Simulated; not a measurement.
# Zr2Se2Ge2, r2SCAN: a self-consistent calculation at fixed positions

Program: an electronic-structure code (development build), plane waves with its own PAW datasets. The cell is strained, with displaced atoms. It was generated, and needn't be a real material.

## Input

Lengths are in Å, energies in eV and positions fractional. Keys for the starting density, mixing and convergence are left out.

```yaml
crystal:
  lattice:
    - [3.601244, 0.022281, 0.031667]
    - [0.022281, 3.622265, 0.029714]
    - [0.070674, 0.066315, 8.161081]
  atoms:
    - { symbol: Zr, position: [0.975414, 0.472553, 0.25733] }
    - { symbol: Zr, position: [0.513426, 0.992226, 0.761734] }
    - { symbol: Se, position: [0.034454, 0.508199, 0.628933] }
    - { symbol: Se, position: [0.502733, 0.96492, 0.379665] }
    - { symbol: Ge, position: [0.99809, 0.987448, 0.003349] }
    - { symbol: Ge, position: [0.536036, 0.554751, 0.999918] }
kpoints:
  mp_grid: { grid: [5, 5, 3], shift: [0.5, 0.0, 0.0] }
magnetization:
  spin_polarized: false
scf:
  occupations: { method: fermi_dirac }
  lower_state_search: "off"
hamiltonian:
  pseudopotentials: { kind: paw }
  xc: r2scan
basis:
  ecutwfc: 500
```

## Result

- Free energy: -27957.9880 eV per cell, -4659.6647 eV per atom (its zero depends on the PAW datasets)
- Energy extrapolated to zero smearing: -27957.9824 eV per cell
- Valence electrons: 84
- k-points at the start of the run: 38
- Spin: not polarised

Electrons near each atom are the smooth valence density's integral over a sphere (radii in Å: Zr 1.40, Se 1.40, Ge 1.40). The spheres may overlap, only waves up to 11 Å⁻¹ are summed, and the values aren't ionic charges.

| Atom | Electrons |
|---|---|
| Zr 1 | 10.12 |
| Zr 2 | 10.21 |
| Se 3 | 15.25 |
| Se 4 | 15.27 |
| Ge 5 | 13.53 |
| Ge 6 | 13.56 |

Long-wave Fourier components of the smooth valence density, as its integral over the cell times exp(-iG·r), in electrons:

| h k l | d, Å | Re | Im |
|---|---|---|---|
| 0 0 1 | 8.159 | 5.33 | 0.29 |
| 0 0 2 | 4.080 | 6.91 | 1.41 |
| 0 1 0 | 3.622 | 0.42 | 6.87 |
| 1 0 0 | 3.601 | -0.09 | 1.85 |
| 0 1 1 | 3.330 | 0.97 | -1.25 |
| 1 0 1 | 3.315 | 2.53 | 6.93 |
| 0 1 -1 | 3.291 | 1.23 | 5.47 |
| 1 0 -1 | 3.273 | -2.31 | 1.00 |
| 0 1 2 | 2.730 | -0.12 | 24.8 |
| 1 0 2 | 2.723 | -3.37 | -19.9 |
| 0 0 3 | 2.720 | 31.9 | -1.61 |
| 0 1 -2 | 2.687 | 3.21 | -15.5 |
| 1 0 -2 | 2.677 | 1.64 | 21.8 |
| 1 1 0 | 2.569 | -12.1 | -4.77 |

This state isn't known to be the ground state.
